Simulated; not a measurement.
# Li4W2, PBE: a self-consistent calculation at fixed positions

Program: an electronic-structure code (development build), plane waves with its own PAW datasets. The cell is a known structure type with other elements put in, then strained and with its atoms displaced. It was generated, and needn't be a real material.

## Input

Lengths are in Å, energies in eV and positions fractional. Keys for the starting density, mixing and convergence are left out.

```yaml
crystal:
  lattice:
    - [3.386162, -0.02297, 0.061612]
    - [-0.02297, 3.598248, -0.042597]
    - [0.114328, -0.079043, 6.443824]
  atoms:
    - { symbol: Li, position: [0.76148, 0.241817, 0.002813] }
    - { symbol: Li, position: [0.256209, 0.749868, 0.997438] }
    - { symbol: Li, position: [0.242335, 0.248631, 0.352154] }
    - { symbol: Li, position: [0.74174, 0.741179, 0.6519] }
    - { symbol: W, position: [0.261598, 0.240981, 0.724919] }
    - { symbol: W, position: [0.757707, 0.76676, 0.285375] }
kpoints:
  mp_grid: { grid: [5, 5, 3], shift: [0.0, 0.5, 0.0] }
magnetization:
  spin_polarized: false
scf:
  occupations: { method: fermi_dirac }
  lower_state_search: "off"
hamiltonian:
  pseudopotentials: { kind: paw }
  xc: pbe
basis:
  ecutwfc: 420
```

## Result

- Free energy: -21578.7502 eV per cell, -3596.4584 eV per atom (its zero depends on the PAW datasets)
- Energy extrapolated to zero smearing: -21578.6485 eV per cell
- Valence electrons: 40
- k-points at the start of the run: 38
- Spin: not polarised

Electrons near each atom are the smooth valence density's integral over a sphere (radii in Å: Li 1.40, W 1.40). The spheres may overlap, only waves up to 11 Å⁻¹ are summed, and the values aren't ionic charges.

| Atom | Electrons |
|---|---|
| Li 1 | 3.49 |
| Li 2 | 3.48 |
| Li 3 | 3.61 |
| Li 4 | 3.63 |
| W 5 | 12.24 |
| W 6 | 12.23 |

Long-wave Fourier components of the smooth valence density, as its integral over the cell times exp(-iG·r), in electrons:

| h k l | d, Å | Re | Im |
|---|---|---|---|
| 0 0 1 | 6.439 | -2.37 | 0.18 |
| 0 1 0 | 3.597 | 1.44 | -0.03 |
| 1 0 0 | 3.384 | -0.16 | 0.01 |
| 0 0 2 | 3.220 | -11.9 | 0.97 |
| 0 1 -1 | 3.173 | -11.9 | 0.03 |
| 0 1 1 | 3.109 | 11.5 | -0.89 |
| 1 0 1 | 3.041 | 11.5 | -1.48 |
| 1 0 -1 | 2.953 | -10.9 | 0.59 |
| 1 -1 0 | 2.481 | 11.2 | -0.07 |
| 1 1 0 | 2.450 | -10.9 | 0.56 |
| 0 1 -2 | 2.428 | 0.32 | -0.04 |
| 1 0 2 | 2.375 | -0.56 | 0.55 |
| 0 1 2 | 2.371 | -1.58 | 0.43 |
| 1 -1 1 | 2.348 | -6.08 | 0.32 |

This state isn't known to be the ground state.
